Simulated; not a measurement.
# Gd2Ag2, PBE +U: a self-consistent calculation at fixed positions

Program: an electronic-structure code (development build), plane waves with its own PAW datasets. The cell is a known structure type with other elements put in, at an estimated volume. It was generated, and needn't be a real material.

## Input

Lengths are in Å, energies in eV and positions fractional. Keys for the starting density, mixing and convergence are left out.

```yaml
crystal:
  lattice:
    - [2.98106161, 5.96212323, 2.98106161]
    - [2.98106161, 0.0, 2.98106161]
    - [-2.98106161, 0.0, 2.98106161]
  atoms:
    - { symbol: Gd, position: [0.0, 0.0, 0.0] }
    - { symbol: Gd, position: [0.5, 0.0, 0.5] }
    - { symbol: Ag, position: [0.0, 0.5, 0.5] }
    - { symbol: Ag, position: [0.5, 0.5, 0.0] }
kpoints:
  mp_grid: { grid: [3, 5, 4], shift: [0.0, 0.5, 0.5] }
magnetization:
  spin_polarized: true
scf:
  occupations: { method: fermi_dirac }
hamiltonian:
  pseudopotentials: { kind: paw }
  xc: pbe
  hubbard:
    projectors: all-electron-ortho-atomic
    sites: [{ species: Gd, l: f, u: 7.41, j: 0.65 }]
basis:
  ecutwfc: 420
```

## Result

- Free energy: -33845.4749 eV per cell, -8461.3687 eV per atom (its zero depends on the PAW datasets)
- Energy extrapolated to zero smearing: -33845.4060 eV per cell
- Valence electrons: 74
- k-points at the start of the run: 30 (the crystal's symmetry wasn't imposed)
- Spin: collinear
- Total spin moment of the cell: about 15.2 μB

Electrons near each atom are the smooth valence density's integral over a sphere (radii in Å: Gd 1.40, Ag 1.40). The spheres may overlap, only waves up to 11 Å⁻¹ are summed, and the values aren't ionic charges. The spin moments are the program's own, from other spheres that don't overlap.

| Atom | Electrons | Spin moment, μB |
|---|---|---|
| Gd 1 | 15.63 | 7.17 |
| Gd 2 | 15.63 | 7.17 |
| Ag 3 | 18.20 | 0.04 |
| Ag 4 | 18.20 | 0.04 |

Long-wave Fourier components of the smooth valence density, as its integral over the cell times exp(-iG·r), in electrons:

| h k l | d, Å | Re | Im |
|---|---|---|---|
| 0 1 0 | 3.442 | -4.61 | 0.00 |
| 1 0 1 | 3.442 | -4.61 | 0.00 |
| 1 0 -1 | 3.442 | -4.61 | 0.00 |
| 2 1 0 | 3.442 | -4.61 | 0.00 |
| 2 0 0 | 2.981 | 45.5 | 0.00 |
| 1 1 1 | 2.981 | 45.5 | 0.00 |
| 1 1 -1 | 2.981 | 45.5 | 0.00 |
| 1 -1 1 | 2.108 | 31.9 | 0.00 |
| 1 -1 -1 | 2.108 | 31.9 | 0.00 |
| 3 1 1 | 2.108 | 31.9 | 0.00 |
| 3 1 -1 | 2.108 | 31.9 | 0.00 |
| 0 0 2 | 2.108 | 31.9 | 0.00 |
| 2 2 0 | 2.108 | 31.9 | 0.00 |
| 2 -1 0 | 1.798 | -3.26 | 0.00 |

This state isn't known to be the ground state.
